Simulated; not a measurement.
# Gd2MgH6, PBE: a self-consistent calculation at fixed positions

Program: an electronic-structure code (development build), plane waves with its own PAW datasets. The cell is a known structure type with other elements put in, at an estimated volume. It was generated, and needn't be a real material.

## Input

Lengths are in Å, energies in eV and positions fractional. Keys for the starting density, mixing and convergence are left out.

```yaml
crystal:
  lattice:
    - [5.37118278, 0.0, 0.0]
    - [-2.68559139, 4.65158425, 0.0]
    - [0.0, 0.0, 3.99981658]
  atoms:
    - { symbol: Gd, position: [0.3333, 0.6667, 0.2641] }
    - { symbol: Gd, position: [0.6667, 0.3333, 0.7359] }
    - { symbol: Mg, position: [0.0, 0.0, 0.0] }
    - { symbol: H, position: [0.8221, 0.1779, 0.243] }
    - { symbol: H, position: [0.8221, 0.6442, 0.243] }
    - { symbol: H, position: [0.3558, 0.1779, 0.243] }
    - { symbol: H, position: [0.1779, 0.8221, 0.757] }
    - { symbol: H, position: [0.6442, 0.8221, 0.757] }
    - { symbol: H, position: [0.1779, 0.3558, 0.757] }
kpoints:
  mp_grid: { grid: [4, 4, 5], shift: [0.0, 0.0, 0.0] }
magnetization:
  spin_polarized: true
scf:
  occupations: { method: cold, width: 0.0354 }
hamiltonian:
  pseudopotentials: { kind: paw }
  xc: pbe
total_charge: 1
basis:
  ecutwfc: 420
```

## Result

- Free energy: -20696.9580 eV per cell, -2299.6620 eV per atom (its zero depends on the PAW datasets)
- Energy extrapolated to zero smearing: -20696.9569 eV per cell
- Valence electrons: 51
- k-points at the start of the run: 42 (the crystal's symmetry wasn't imposed)
- Spin: collinear
- Total spin moment of the cell: about 0.0 μB

Electrons near each atom are the smooth valence density's integral over a sphere (radii in Å: Gd 1.40, Mg 1.40, H 0.66). The spheres may overlap, only waves up to 11 Å⁻¹ are summed, and the values aren't ionic charges. The spin moments are the program's own, from other spheres that don't overlap.

| Atom | Electrons | Spin moment, μB |
|---|---|---|
| Gd 1 | 15.55 | 6.69 |
| Gd 2 | 15.55 | -6.69 |
| Mg 3 | 9.17 | 0.00 |
| H 4 | 0.64 | 0.00 |
| H 5 | 0.64 | 0.00 |
| H 6 | 0.64 | 0.00 |
| H 7 | 0.64 | 0.00 |
| H 8 | 0.64 | 0.00 |
| H 9 | 0.64 | 0.00 |

Long-wave Fourier components of the smooth valence density, as its integral over the cell times exp(-iG·r), in electrons:

| h k l | d, Å | Re | Im |
|---|---|---|---|
| 0 1 0 | 4.652 | -4.96 | 0.00 |
| 1 0 0 | 4.652 | -4.96 | 0.00 |
| 1 -1 0 | 4.652 | -4.97 | 0.00 |
| 0 0 1 | 4.000 | 5.96 | 0.00 |
| 0 1 1 | 3.033 | 24.7 | 0.00 |
| 0 1 -1 | 3.033 | -8.53 | 0.00 |
| 1 0 1 | 3.033 | -8.53 | 0.00 |
| 1 0 -1 | 3.033 | 24.7 | 0.00 |
| 1 -1 1 | 3.033 | 24.7 | 0.00 |
| 1 -1 -1 | 3.033 | -8.53 | 0.00 |
| 1 1 0 | 2.686 | 24.3 | 0.00 |
| 1 -2 0 | 2.686 | 24.3 | 0.00 |
| 2 -1 0 | 2.686 | 24.3 | 0.00 |
| 0 2 0 | 2.326 | -3.55 | 0.00 |

This state isn't known to be the ground state.
